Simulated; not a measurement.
# Ge2I4, PBE: a self-consistent calculation at fixed positions

Program: an electronic-structure code (development build), plane waves with its own PAW datasets. The cell is strained, with displaced atoms. It was generated, and needn't be a real material.

## Input

Lengths are in Å, energies in eV and positions fractional. Keys for the starting density, mixing and convergence are left out.

```yaml
crystal:
  lattice:
    - [5.959236, 3.422868, 0.109696]
    - [-2.109121, 3.635406, 0.068963]
    - [0.033484, 0.150251, 6.770747]
  atoms:
    - { symbol: Ge, position: [0.005674, 0.985055, 0.009645] }
    - { symbol: Ge, position: [0.500908, 0.518704, 0.996721] }
    - { symbol: I, position: [0.16655, 0.510088, 0.257132] }
    - { symbol: I, position: [0.667235, 0.002012, 0.260226] }
    - { symbol: I, position: [0.333076, 0.989968, 0.751495] }
    - { symbol: I, position: [0.842259, 0.510293, 0.75113] }
kpoints:
  mp_grid: { grid: [3, 4, 3], shift: [0.0, 0.0, 0.5] }
magnetization:
  spin_polarized: false
scf:
  occupations: { method: fermi_dirac }
  lower_state_search: "off"
hamiltonian:
  pseudopotentials: { kind: paw }
  xc: pbe
basis:
  ecutwfc: 420
```

## Result

- Free energy: -38643.0878 eV per cell, -6440.5146 eV per atom (its zero depends on the PAW datasets)
- Energy extrapolated to zero smearing: -38643.0877 eV per cell
- Valence electrons: 96
- k-points at the start of the run: 19
- Spin: not polarised

Electrons near each atom are the smooth valence density's integral over a sphere (radii in Å: Ge 1.40, I 1.40). The spheres may overlap, only waves up to 11 Å⁻¹ are summed, and the values aren't ionic charges.

| Atom | Electrons |
|---|---|
| Ge 1 | 12.60 |
| Ge 2 | 12.57 |
| I 3 | 15.10 |
| I 4 | 15.09 |
| I 5 | 15.10 |
| I 6 | 15.09 |

Long-wave Fourier components of the smooth valence density, as its integral over the cell times exp(-iG·r), in electrons:

| h k l | d, Å | Re | Im |
|---|---|---|---|
| 1 0 0 | 6.870 | 0.80 | -0.78 |
| 0 0 1 | 6.765 | 23.9 | -0.47 |
| 1 0 1 | 4.898 | 0.50 | -0.94 |
| 1 0 -1 | 4.746 | -0.30 | -0.29 |
| 0 1 0 | 4.201 | 0.06 | 4.62 |
| 0 1 1 | 3.623 | -1.05 | 1.31 |
| 1 -1 0 | 3.592 | -3.62 | -0.30 |
| 1 1 0 | 3.576 | -1.99 | 0.18 |
| 0 1 -1 | 3.517 | 0.66 | 2.97 |
| 2 0 0 | 3.435 | -0.93 | -0.26 |
| 0 0 2 | 3.383 | -24.0 | 1.98 |
| 1 1 1 | 3.221 | 57.4 | -3.45 |
| 1 -1 -1 | 3.189 | -15.9 | -1.08 |
| 1 -1 1 | 3.157 | 55.7 | -1.51 |

This state isn't known to be the ground state.
